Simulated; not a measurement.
# CsTeAg5S, a composed functional: a self-consistent calculation at fixed positions

Program: an electronic-structure code (development build), plane waves with its own PAW datasets. The cell is a crystal's, with a point defect. It was generated, and needn't be a real material.

## Input

Lengths are in Å, energies in eV and positions fractional. Keys for the starting density, mixing and convergence are left out.

```yaml
crystal:
  lattice:
    - [4.369875, -0.002501, 0.006112]
    - [-0.002501, 4.363796, -0.00088]
    - [0.01593, -0.002293, 11.370525]
  atoms:
    - { symbol: Cs, position: [0.473375, 0.464902, 0.498391] }
    - { symbol: Te, position: [0.526186, 0.477134, 0.000296] }
    - { symbol: Ag, position: [0.016186, 0.992183, 0.009354] }
    - { symbol: Ag, position: [0.002756, 0.54063, 0.196056] }
    - { symbol: Ag, position: [0.518081, 0.968853, 0.189784] }
    - { symbol: Ag, position: [0.026224, 0.491703, 0.80765] }
    - { symbol: Ag, position: [0.55305, 0.98741, 0.807741] }
    - { symbol: S, position: [0.990922, 0.985658, 0.679192] }
kpoints:
  mp_grid: { grid: [3, 3, 1], shift: [0, 0, 0] }
magnetization:
  spin_polarized: false
scf:
  occupations: { method: fermi_dirac }
hamiltonian:
  pseudopotentials: { kind: paw }
  xc:
    exchange: pbe
    correlation: pbe
    exx: { coeff: 0.267, omega: 0.135 }
basis:
  ecutwfc: 420
```

## Result

The hybrid ran on the mesh above. Its free energy and density were then corrected to a 4×4×2 mesh, by adding the change that a PBE run showed between the two meshes.

- Free energy: -51534.8274 eV per cell, -6441.8534 eV per atom (its zero depends on the PAW datasets)
- Valence electrons: 126
- k-points at the start of the run: 5
- Spin: not polarised

Electrons near each atom are the smooth valence density's integral over a sphere (radii in Å: Cs 1.40, Te 1.40, Ag 1.40, S 1.32). The spheres may overlap, only waves up to 11 Å⁻¹ are summed, and the values aren't ionic charges.

| Atom | Electrons |
|---|---|
| Cs 1 | 6.69 |
| Te 2 | 14.09 |
| Ag 3 | 17.96 |
| Ag 4 | 17.94 |
| Ag 5 | 17.95 |
| Ag 6 | 18.00 |
| Ag 7 | 18.05 |
| S 8 | 5.32 |

Long-wave Fourier components of the smooth valence density, as its integral over the cell times exp(-iG·r), in electrons:

| h k l | d, Å | Re | Im |
|---|---|---|---|
| 0 0 1 | 11.370 | 49.0 | 3.91 |
| 0 0 2 | 5.685 | -17.1 | -5.57 |
| 1 0 0 | 4.370 | 3.39 | 3.83 |
| 0 1 0 | 4.364 | 2.89 | 5.68 |
| 1 0 1 | 4.083 | 4.82 | 5.50 |
| 1 0 -1 | 4.075 | 7.33 | -0.48 |
| 0 1 -1 | 4.075 | 1.25 | -0.22 |
| 0 1 1 | 4.074 | 12.7 | 5.09 |
| 0 0 3 | 3.790 | -26.5 | -3.14 |
| 1 0 2 | 3.469 | -4.40 | -6.22 |
| 0 1 -2 | 3.462 | -6.03 | -1.68 |
| 0 1 2 | 3.461 | 2.23 | -12.1 |
| 1 0 -2 | 3.460 | -3.19 | 0.04 |
| 1 -1 0 | 3.090 | -21.4 | 3.73 |

This state isn't known to be the ground state.
